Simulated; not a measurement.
# O2S2La2Cu2, PBE: a self-consistent calculation at fixed positions

Program: an electronic-structure code (development build), plane waves with its own PAW datasets. The cell matches entry 1532334 of the Crystallography Open Database, at 1.007 times its volume per atom.

## Input

Lengths are in Å, energies in eV and positions fractional. Keys for the starting density, mixing and convergence are left out.

```yaml
crystal:
  lattice:
    - [4.005136, 0.0, 0.0]
    - [0.0, 4.005136, 0.0]
    - [0.0, 0.0, 8.536369]
  atoms:
    - { symbol: O, position: [0.25, 0.75, 0.0] }
    - { symbol: O, position: [0.75, 0.25, 0.0] }
    - { symbol: S, position: [0.25, 0.25, 0.661] }
    - { symbol: S, position: [0.75, 0.75, 0.339] }
    - { symbol: La, position: [0.25, 0.25, 0.1478] }
    - { symbol: La, position: [0.75, 0.75, 0.8522] }
    - { symbol: Cu, position: [0.25, 0.75, 0.5] }
    - { symbol: Cu, position: [0.75, 0.25, 0.5] }
kpoints:
  mp_grid: { grid: [5, 5, 2], shift: [0.5, 0.5, 0.0] }
magnetization:
  spin_polarized: false
scf:
  occupations: { method: fermi_dirac }
  lower_state_search: "off"
hamiltonian:
  pseudopotentials: { kind: paw }
  xc: pbe
basis:
  ecutwfc: 420
```

## Result

- Free energy: -28700.9362 eV per cell, -3587.6170 eV per atom (its zero depends on the PAW datasets)
- Energy extrapolated to zero smearing: -28700.9362 eV per cell
- Valence electrons: 84
- k-points at the start of the run: 12
- Spin: not polarised

Electrons near each atom are the smooth valence density's integral over a sphere (radii in Å: O 0.95, S 1.32, La 1.40, Cu 1.40). The spheres may overlap, only waves up to 11 Å⁻¹ are summed, and the values aren't ionic charges.

| Atom | Electrons |
|---|---|
| O 1 | 5.72 |
| O 2 | 5.72 |
| S 3 | 5.43 |
| S 4 | 5.43 |
| La 5 | 8.31 |
| La 6 | 8.31 |
| Cu 7 | 18.53 |
| Cu 8 | 18.53 |

Long-wave Fourier components of the smooth valence density, as its integral over the cell times exp(-iG·r), in electrons:

| h k l | d, Å | Re | Im |
|---|---|---|---|
| 0 0 1 | 8.536 | -19.3 | 0.00 |
| 0 0 2 | 4.268 | 36.5 | 0.00 |
| 0 1 1 | 3.626 | -2.62 | 0.00 |
| 0 1 -1 | 3.626 | 2.62 | 0.00 |
| 1 0 1 | 3.626 | -2.62 | 0.00 |
| 1 0 -1 | 3.626 | 2.62 | 0.00 |
| 0 1 2 | 2.921 | -11.9 | 0.00 |
| 0 1 -2 | 2.921 | 11.9 | 0.00 |
| 1 0 2 | 2.921 | -11.9 | 0.00 |
| 1 0 -2 | 2.921 | 11.9 | 0.00 |
| 0 0 3 | 2.845 | -21.8 | 0.00 |
| 1 1 0 | 2.832 | 25.1 | 0.00 |
| 1 -1 0 | 2.832 | -25.1 | 0.00 |
| 1 1 1 | 2.688 | -20.9 | 0.00 |

This state isn't known to be the ground state.
